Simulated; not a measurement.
# Ge2Cd4Si2Li, PBE: a self-consistent calculation at fixed positions

Program: an electronic-structure code (development build), plane waves with its own PAW datasets. The cell is a known structure type with other elements put in, at an estimated volume. It was generated, and needn't be a real material.

## Input

Lengths are in Å, energies in eV and positions fractional. Keys for the starting density, mixing and convergence are left out.

```yaml
crystal:
  lattice:
    - [4.12178, 0.0, 0.0]
    - [2.06089, -10.47166, 0.0]
    - [0.0, 0.0, -4.34466]
  atoms:
    - { symbol: Ge, position: [0.16537, 0.66926, 0.0] }
    - { symbol: Ge, position: [0.83463, 0.33074, 0.0] }
    - { symbol: Cd, position: [0.05651, 0.88698, 0.5] }
    - { symbol: Cd, position: [0.94349, 0.11302, 0.5] }
    - { symbol: Cd, position: [0.4433, 0.1134, 0.0] }
    - { symbol: Cd, position: [0.5567, 0.8866, 0.0] }
    - { symbol: Si, position: [0.28647, 0.42706, 0.5] }
    - { symbol: Si, position: [0.71353, 0.57294, 0.5] }
    - { symbol: Li, position: [0.0, 0.0, 0.0] }
kpoints:
  mp_grid: { grid: [5, 2, 4], shift: [0.5, 0.0, 0.5] }
magnetization:
  spin_polarized: false
scf:
  occupations: { method: fermi_dirac, width: 0.0334 }
  lower_state_search: "off"
hamiltonian:
  pseudopotentials: { kind: paw }
  xc: pbe
basis:
  ecutwfc: 420
```

## Result

- Free energy: -43078.3797 eV per cell, -4786.4866 eV per atom (its zero depends on the PAW datasets)
- Energy extrapolated to zero smearing: -43078.3709 eV per cell
- Valence electrons: 119
- k-points at the start of the run: 12
- Spin: not polarised

Electrons near each atom are the smooth valence density's integral over a sphere (radii in Å: Ge 1.40, Cd 1.40, Si 1.40, Li 1.40). The spheres may overlap, only waves up to 11 Å⁻¹ are summed, and the values aren't ionic charges.

| Atom | Electrons |
|---|---|
| Ge 1 | 12.51 |
| Ge 2 | 12.51 |
| Cd 3 | 18.97 |
| Cd 4 | 18.97 |
| Cd 5 | 19.00 |
| Cd 6 | 19.00 |
| Si 7 | 2.93 |
| Si 8 | 2.93 |
| Li 9 | 3.86 |

Long-wave Fourier components of the smooth valence density, as its integral over the cell times exp(-iG·r), in electrons:

| h k l | d, Å | Re | Im |
|---|---|---|---|
| 0 1 0 | 10.472 | 41.6 | 0.00 |
| 0 2 0 | 5.236 | 3.12 | 0.00 |
| 0 0 1 | 4.345 | 20.9 | 0.00 |
| 1 0 0 | 4.044 | 12.6 | 0.00 |
| 1 1 0 | 4.044 | 12.6 | 0.00 |
| 0 1 1 | 4.013 | -5.14 | 0.00 |
| 0 1 -1 | 4.013 | -5.14 | 0.00 |
| 1 2 0 | 3.549 | -16.8 | 0.00 |
| 1 -1 0 | 3.549 | -16.8 | 0.00 |
| 0 3 0 | 3.491 | -8.96 | 0.00 |
| 0 2 1 | 3.344 | -10.5 | 0.00 |
| 0 2 -1 | 3.344 | -10.5 | 0.00 |
| 1 0 1 | 2.960 | -37.9 | 0.00 |
| 1 0 -1 | 2.960 | -37.9 | 0.00 |

This state isn't known to be the ground state.
